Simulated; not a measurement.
# Pt3Nb, PBE: a self-consistent calculation at fixed positions

Program: an electronic-structure code (development build), plane waves with its own PAW datasets. The cell is a known structure type with other elements put in, then strained and with its atoms displaced. It was generated, and needn't be a real material.

## Input

Lengths are in Å, energies in eV and positions fractional. Keys for the starting density, mixing and convergence are left out.

```yaml
crystal:
  lattice:
    - [4.030713, -0.138614, -0.077999]
    - [-0.138614, 4.134505, 0.034307]
    - [-0.077999, 0.034307, 4.004933]
  atoms:
    - { symbol: Pt, position: [0.996998, 0.547696, 0.558099] }
    - { symbol: Pt, position: [0.556659, 0.007955, 0.486063] }
    - { symbol: Pt, position: [0.543953, 0.403293, 0.969248] }
    - { symbol: Nb, position: [0.074845, 0.956022, 0.008069] }
kpoints:
  mp_grid: { grid: [5, 4, 5], shift: [0.5, 0.0, 0.5] }
magnetization:
  spin_polarized: false
scf:
  occupations: { method: cold, width: 0.0581 }
  lower_state_search: "off"
hamiltonian:
  pseudopotentials: { kind: paw }
  xc: pbe
basis:
  ecutwfc: 420
```

## Result

- Free energy: -42122.2231 eV per cell, -10530.5558 eV per atom (its zero depends on the PAW datasets)
- Energy extrapolated to zero smearing: -42122.2234 eV per cell
- Valence electrons: 67
- k-points at the start of the run: 51
- Spin: not polarised

Electrons near each atom are the smooth valence density's integral over a sphere (radii in Å: Pt 1.40, Nb 1.40). The spheres may overlap, only waves up to 11 Å⁻¹ are summed, and the values aren't ionic charges.

| Atom | Electrons |
|---|---|
| Pt 1 | 17.18 |
| Pt 2 | 17.16 |
| Pt 3 | 17.20 |
| Nb 4 | 11.39 |

Long-wave Fourier components of the smooth valence density, as the integral over the cell of the density times exp(-iG·r), in electrons:

| h k l | d, Å | Re | Im |
|---|---|---|---|
| 0 1 0 | 4.127 | -1.99 | -1.99 |
| 1 0 0 | 4.022 | -4.30 | 4.59 |
| 0 0 1 | 4.002 | -4.00 | 5.73 |
| 1 -1 0 | 2.982 | -8.78 | -13.0 |
| 0 1 1 | 2.895 | -3.24 | -13.0 |
| 1 0 -1 | 2.892 | -3.70 | -6.36 |
| 0 1 -1 | 2.852 | -3.36 | -0.08 |
| 1 1 0 | 2.788 | -3.39 | 8.94 |
| 1 0 1 | 2.784 | -4.44 | -1.43 |
| 1 -1 -1 | 2.437 | 22.5 | -8.70 |
| 1 -1 1 | 2.348 | 25.8 | -10.8 |
| 1 1 -1 | 2.305 | 27.5 | -2.68 |
| 1 1 1 | 2.270 | 24.7 | -4.34 |
| 0 2 0 | 2.063 | 17.8 | 3.87 |

This state isn't known to be the ground state.
